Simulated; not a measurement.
# In3P, PBE: a self-consistent calculation at fixed positions

Program: an electronic-structure code (development build), plane waves with its own PAW datasets. The cell is a known structure type with other elements put in, then strained and with its atoms displaced. It was generated, and needn't be a real material.

## Input

Lengths are in Å, energies in eV and positions fractional. Keys for the starting density, mixing and convergence are left out.

```yaml
crystal:
  lattice:
    - [4.633154, 0.013615, -0.007207]
    - [0.013615, 4.64182, -0.004955]
    - [-0.007207, -0.004955, 4.591122]
  atoms:
    - { symbol: In, position: [0.954861, 0.502656, 0.524821] }
    - { symbol: In, position: [0.487026, 0.011609, 0.492489] }
    - { symbol: In, position: [0.479758, 0.505561, 0.006241] }
    - { symbol: P, position: [0.983672, 0.968574, 0.991877] }
kpoints:
  mp_grid: { grid: [4, 4, 4], shift: [0.0, 0.5, 0.5] }
magnetization:
  spin_polarized: false
scf:
  occupations: { method: fermi_dirac }
  lower_state_search: "off"
hamiltonian:
  pseudopotentials: { kind: paw }
  xc: pbe
basis:
  ecutwfc: 420
```

## Result

- Free energy: -17548.4789 eV per cell, -4387.1197 eV per atom (its zero depends on the PAW datasets)
- Energy extrapolated to zero smearing: -17548.4570 eV per cell
- Valence electrons: 44
- k-points at the start of the run: 32
- Spin: not polarised

Electrons near each atom are the smooth valence density's integral over a sphere (radii in Å: In 1.40, P 1.39). The spheres may overlap, only waves up to 11 Å⁻¹ are summed, and the values aren't ionic charges.

| Atom | Electrons |
|---|---|
| In 1 | 11.36 |
| In 2 | 11.35 |
| In 3 | 11.36 |
| P 4 | 4.09 |

Long-wave Fourier components of the smooth valence density, as its integral over the cell times exp(-iG·r), in electrons:

| h k l | d, Å | Re | Im |
|---|---|---|---|
| 0 1 0 | 4.642 | -6.80 | 0.42 |
| 1 0 0 | 4.633 | -7.01 | 1.06 |
| 0 0 1 | 4.591 | -6.57 | 0.85 |
| 1 1 0 | 3.289 | -5.84 | -0.84 |
| 1 -1 0 | 3.270 | -5.64 | -2.54 |
| 0 1 -1 | 3.268 | -6.02 | 2.36 |
| 1 0 -1 | 3.266 | -5.11 | -4.39 |
| 0 1 1 | 3.261 | -6.14 | -0.06 |
| 1 0 1 | 3.256 | -5.97 | -0.39 |
| 1 1 -1 | 2.678 | 20.9 | 3.72 |
| 1 1 1 | 2.669 | 21.3 | 1.94 |
| 1 -1 -1 | 2.664 | 20.5 | 4.82 |
| 1 -1 1 | 2.662 | 21.2 | 3.07 |
| 0 2 0 | 2.321 | 17.9 | -1.13 |

This state isn't known to be the ground state.
